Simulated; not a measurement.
# Sb3Mg3Cu3, r2SCAN +U: a self-consistent calculation at fixed positions

Program: an electronic-structure code (development build), plane waves with its own PAW datasets. The cell is a slab in vacuum. It was generated, and needn't be a real material.

## Input

Lengths are in Å, energies in eV and positions fractional. Keys for the starting density, mixing and convergence are left out.

```yaml
crystal:
  lattice:
    - [4.397978, 0.0, 0.0]
    - [-2.231629, -3.855099, 0.0]
    - [0.0, 0.0, 26.89999307]
  atoms:
    - { symbol: Sb, position: [0.302571, 0.712357, 0.41212219] }
    - { symbol: Sb, position: [0.637315, 0.382131, 0.5484866] }
    - { symbol: Sb, position: [0.927406, 0.050923, 0.68401479] }
    - { symbol: Mg, position: [0.659584, 0.388088, 0.34328578] }
    - { symbol: Mg, position: [0.942696, 0.050814, 0.48063636] }
    - { symbol: Mg, position: [0.275228, 0.757152, 0.61225592] }
    - { symbol: Cu, position: [0.285665, 0.699526, 0.31598521] }
    - { symbol: Cu, position: [0.620084, 0.372998, 0.44825501] }
    - { symbol: Cu, position: [0.964839, 0.063696, 0.57996612] }
kpoints:
  mp_grid: { grid: [5, 5, 1], shift: [0.0, 0.5, 0.0] }
magnetization:
  spin_polarized: false
scf:
  occupations: { method: fermi_dirac }
  lower_state_search: "off"
hamiltonian:
  pseudopotentials: { kind: paw }
  xc: r2scan
  hubbard:
    projectors: all-electron-ortho-atomic
    sites: [{ species: Cu, l: d, u_eff: 3.19 }]
efield:
  axis: 3
  dipole_correction: true
basis:
  ecutwfc: 500
```

## Result

- Free energy: -45168.5705 eV per cell, -5018.7301 eV per atom (its zero depends on the PAW datasets)
- Energy extrapolated to zero smearing: -45168.5099 eV per cell
- Valence electrons: 132
- k-points at the start of the run: 13
- Spin: not polarised

Electrons near each atom are the smooth valence density's integral over a sphere (radii in Å: Sb 1.40, Mg 1.40, Cu 1.40). The spheres may overlap, only waves up to 11 Å⁻¹ are summed, and the values aren't ionic charges.

| Atom | Electrons |
|---|---|
| Sb 1 | 13.17 |
| Sb 2 | 13.20 |
| Sb 3 | 12.88 |
| Mg 4 | 8.86 |
| Mg 5 | 8.88 |
| Mg 6 | 8.86 |
| Cu 7 | 18.31 |
| Cu 8 | 18.66 |
| Cu 9 | 18.70 |

Eigenvalues of the Hubbard occupation matrices (for one spin):

- Cu 7 3d: 0.98 0.99 0.99 1.00 1.00
- Cu 8 3d: 0.98 0.98 0.98 0.99 0.99
- Cu 9 3d: 0.98 0.98 0.98 0.99 0.99

Long-wave Fourier components of the smooth valence density, as its integral over the cell times exp(-iG·r), in electrons:

| h k l | d, Å | Re | Im |
|---|---|---|---|
| 0 0 1 | 26.900 | -97.9 | -7.01 |
| 0 0 2 | 13.450 | 28.1 | 4.99 |
| 0 0 3 | 8.967 | 17.1 | 4.60 |
| 0 0 4 | 6.725 | -15.8 | -10.5 |
| 0 0 5 | 5.380 | -0.98 | 3.32 |
| 0 0 6 | 4.483 | -4.73 | 13.2 |
| 0 1 0 | 3.855 | 0.12 | -2.48 |
| 0 0 7 | 3.843 | 31.9 | -25.4 |
| 1 -1 0 | 3.834 | -4.83 | 2.00 |
| 0 1 1 | 3.816 | 15.1 | 36.5 |
| 0 1 -1 | 3.816 | -13.4 | -18.7 |
| 1 0 0 | 3.806 | 1.46 | 3.24 |
| 1 -1 1 | 3.796 | -9.85 | 29.9 |
| 1 -1 -1 | 3.796 | 8.19 | -20.5 |

This state isn't known to be the ground state.
